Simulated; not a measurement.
# Ag2Yb, HSE06: a self-consistent calculation at fixed positions

Program: an electronic-structure code (development build), plane waves with its own PAW datasets. The cell is a known structure type with other elements put in, then strained and with its atoms displaced. It was generated, and needn't be a real material.

## Input

Lengths are in Å, energies in eV and positions fractional. Keys for the starting density, mixing and convergence are left out.

```yaml
crystal:
  lattice:
    - [3.7e-05, 3.225931, 3.22601]
    - [3.225988, 1.6e-05, 3.226031]
    - [3.226017, 3.225981, -1.3e-05]
  atoms:
    - { symbol: Ag, position: [0.207138, 0.264347, 0.233217] }
    - { symbol: Ag, position: [0.758345, 0.768691, 0.705719] }
    - { symbol: Yb, position: [0.977349, 0.963053, 0.016411] }
kpoints:
  mp_grid: { grid: [3, 3, 3], shift: [0, 0, 0] }
magnetization:
  spin_polarized: false
scf:
  occupations: { method: fermi_dirac }
hamiltonian:
  pseudopotentials: { kind: paw }
  xc: hse06
basis:
  ecutwfc: 420
```

## Result

The hybrid ran on the mesh above. Its free energy and density were then corrected to a 5×5×5 mesh, by adding the change that a PBE run showed between the two meshes.

- Free energy: -28979.7202 eV per cell, -9659.9067 eV per atom (its zero depends on the PAW datasets)
- Valence electrons: 62
- k-points at the start of the run: 14
- Spin: not polarised

Electrons near each atom are the smooth valence density's integral over a sphere (radii in Å: Ag 1.40, Yb 1.40). The spheres may overlap, only waves up to 11 Å⁻¹ are summed, and the values aren't ionic charges.

| Atom | Electrons |
|---|---|
| Ag 1 | 18.20 |
| Ag 2 | 18.21 |
| Yb 3 | 22.38 |

Long-wave Fourier components of the smooth valence density, as its integral over the cell times exp(-iG·r), in electrons:

| h k l | d, Å | Re | Im |
|---|---|---|---|
| 0 0 1 | 3.725 | 15.9 | -2.37 |
| 1 1 1 | 3.725 | 15.2 | 4.44 |
| 0 1 0 | 3.725 | 18.3 | 4.19 |
| 1 0 0 | 3.725 | 22.8 | 3.11 |
| 1 1 0 | 3.226 | -10.1 | 6.22 |
| 0 1 1 | 3.226 | -9.31 | -0.11 |
| 1 0 1 | 3.226 | -8.08 | -7.18 |
| 1 2 1 | 2.281 | 31.5 | 8.41 |
| 0 1 -1 | 2.281 | 31.6 | -1.21 |
| 1 0 -1 | 2.281 | 32.3 | 1.74 |
| 1 1 2 | 2.281 | 31.7 | 9.74 |
| 2 1 1 | 2.281 | 30.7 | 11.2 |
| 1 -1 0 | 2.281 | 32.7 | 2.88 |
| 1 1 -1 | 1.945 | 14.4 | 4.60 |

This state isn't known to be the ground state.
